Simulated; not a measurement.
# PdAu, PBE: a self-consistent calculation at fixed positions

Program: an electronic-structure code (development build), plane waves with its own PAW datasets. The cell is a known structure type with other elements put in, then strained and with its atoms displaced. It was generated, and needn't be a real material.

## Input

Lengths are in Å, energies in eV and positions fractional. Keys for the starting density, mixing and convergence are left out.

```yaml
crystal:
  lattice:
    - [3.125903, -0.009307, 0.005887]
    - [-0.009307, 3.122698, 0.004055]
    - [0.005887, 0.004055, 3.11042]
  atoms:
    - { symbol: Pd, position: [0.9892, 0.961022, 0.004958] }
    - { symbol: Au, position: [0.491369, 0.479302, 0.482663] }
kpoints:
  mp_grid: { grid: [6, 6, 6], shift: [0.5, 0.5, 0.5] }
magnetization:
  spin_polarized: false
scf:
  occupations: { method: fermi_dirac }
  lower_state_search: "off"
hamiltonian:
  pseudopotentials: { kind: paw }
  xc: pbe
basis:
  ecutwfc: 420
```

## Result

- Free energy: -20122.1404 eV per cell, -10061.0702 eV per atom (its zero depends on the PAW datasets)
- Energy extrapolated to zero smearing: -20122.1076 eV per cell
- Valence electrons: 37
- k-points at the start of the run: 108
- Spin: not polarised

Electrons near each atom are the smooth valence density's integral over a sphere (radii in Å: Pd 1.40, Au 1.40). The spheres may overlap, only waves up to 11 Å⁻¹ are summed, and the values aren't ionic charges.

| Atom | Electrons |
|---|---|
| Pd 1 | 17.43 |
| Au 2 | 18.04 |

Long-wave Fourier components of the smooth valence density, as its integral over the cell times exp(-iG·r), in electrons:

| h k l | d, Å | Re | Im |
|---|---|---|---|
| 1 0 0 | 3.126 | -0.11 | 0.16 |
| 0 1 0 | 3.123 | -0.36 | 1.34 |
| 0 0 1 | 3.110 | -0.03 | -1.69 |
| 1 -1 0 | 2.216 | 16.7 | -2.13 |
| 1 0 1 | 2.209 | 16.6 | 1.65 |
| 0 1 1 | 2.207 | 16.3 | 3.75 |
| 1 1 0 | 2.203 | 16.1 | 4.11 |
| 0 1 -1 | 2.201 | 16.3 | 2.48 |
| 1 0 -1 | 2.201 | 16.6 | 0.39 |
| 1 -1 1 | 1.805 | 0.29 | -1.49 |
| 1 -1 -1 | 1.804 | 0.45 | 0.16 |
| 1 1 1 | 1.801 | 0.42 | 0.05 |
| 1 1 -1 | 1.794 | 0.08 | 1.65 |
| 2 0 0 | 1.563 | 8.85 | 1.09 |

This state isn't known to be the ground state.
